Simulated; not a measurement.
# Sb2Ca4O, PBE: a self-consistent calculation at fixed positions

Program: an electronic-structure code (development build), plane waves with its own PAW datasets. The cell is a crystal's, with a point defect. It was generated, and needn't be a real material.

## Input

Lengths are in Å, energies in eV and positions fractional. Keys for the starting density, mixing and convergence are left out.

```yaml
crystal:
  lattice:
    - [-0.01225, 4.52284, 0.005298]
    - [4.533332, -0.01225, -0.010188]
    - [2.278341, 2.246039, -7.956502]
  atoms:
    - { symbol: Sb, position: [0.506539, 0.007878, 0.995754] }
    - { symbol: Ca, position: [0.983641, 0.5147, 0.99187] }
    - { symbol: Ca, position: [0.332012, 0.310859, 0.334544] }
    - { symbol: Ca, position: [0.675356, 0.672951, 0.663206] }
    - { symbol: O, position: [0.496407, 0.493032, 0.002216] }
    - { symbol: Sb, position: [0.117929, 0.160514, 0.720962] }
    - { symbol: Ca, position: [0.843163, 0.853274, 0.279617] }
kpoints:
  mp_grid: { grid: [4, 4, 3], shift: [0.0, 0.0, 0.0] }
magnetization:
  spin_polarized: false
scf:
  occupations: { method: gaussian, width: 0.0148 }
  lower_state_search: "off"
hamiltonian:
  pseudopotentials: { kind: paw }
  xc: pbe
basis:
  ecutwfc: 420
```

## Result

- Free energy: -20805.2369 eV per cell, -2972.1767 eV per atom (its zero depends on the PAW datasets)
- Energy extrapolated to zero smearing: -20805.2369 eV per cell
- Valence electrons: 76
- k-points at the start of the run: 26
- Spin: not polarised

Electrons near each atom are the smooth valence density's integral over a sphere (radii in Å: Sb 1.40, Ca 1.40, O 0.95). The spheres may overlap, only waves up to 11 Å⁻¹ are summed, and the values aren't ionic charges.

| Atom | Electrons |
|---|---|
| Sb 1 | 13.22 |
| Ca 2 | 8.77 |
| Ca 3 | 8.51 |
| Ca 4 | 8.48 |
| O 5 | 5.67 |
| Sb 6 | 13.22 |
| Ca 7 | 8.61 |

Long-wave Fourier components of the smooth valence density, as its integral over the cell times exp(-iG·r), in electrons:

| h k l | d, Å | Re | Im |
|---|---|---|---|
| 0 0 1 | 7.954 | 15.1 | 5.38 |
| 0 1 1 | 4.365 | 3.98 | 1.91 |
| 0 1 0 | 4.355 | 3.26 | -4.45 |
| 1 0 0 | 4.353 | -3.65 | -0.46 |
| 1 0 1 | 4.348 | -5.52 | 6.07 |
| 0 0 2 | 3.977 | -0.32 | -0.47 |
| 0 1 2 | 3.453 | -2.02 | 3.31 |
| 1 0 -1 | 3.445 | -9.64 | -3.08 |
| 0 1 -1 | 3.438 | -3.52 | -0.33 |
| 1 0 2 | 3.437 | -10.4 | 1.08 |
| 1 -1 0 | 3.211 | 15.9 | 0.69 |
| 1 1 1 | 3.193 | 16.0 | 1.76 |
| 1 -1 -1 | 2.982 | -15.5 | -3.76 |
| 1 -1 1 | 2.972 | -20.3 | 1.10 |

This state isn't known to be the ground state.
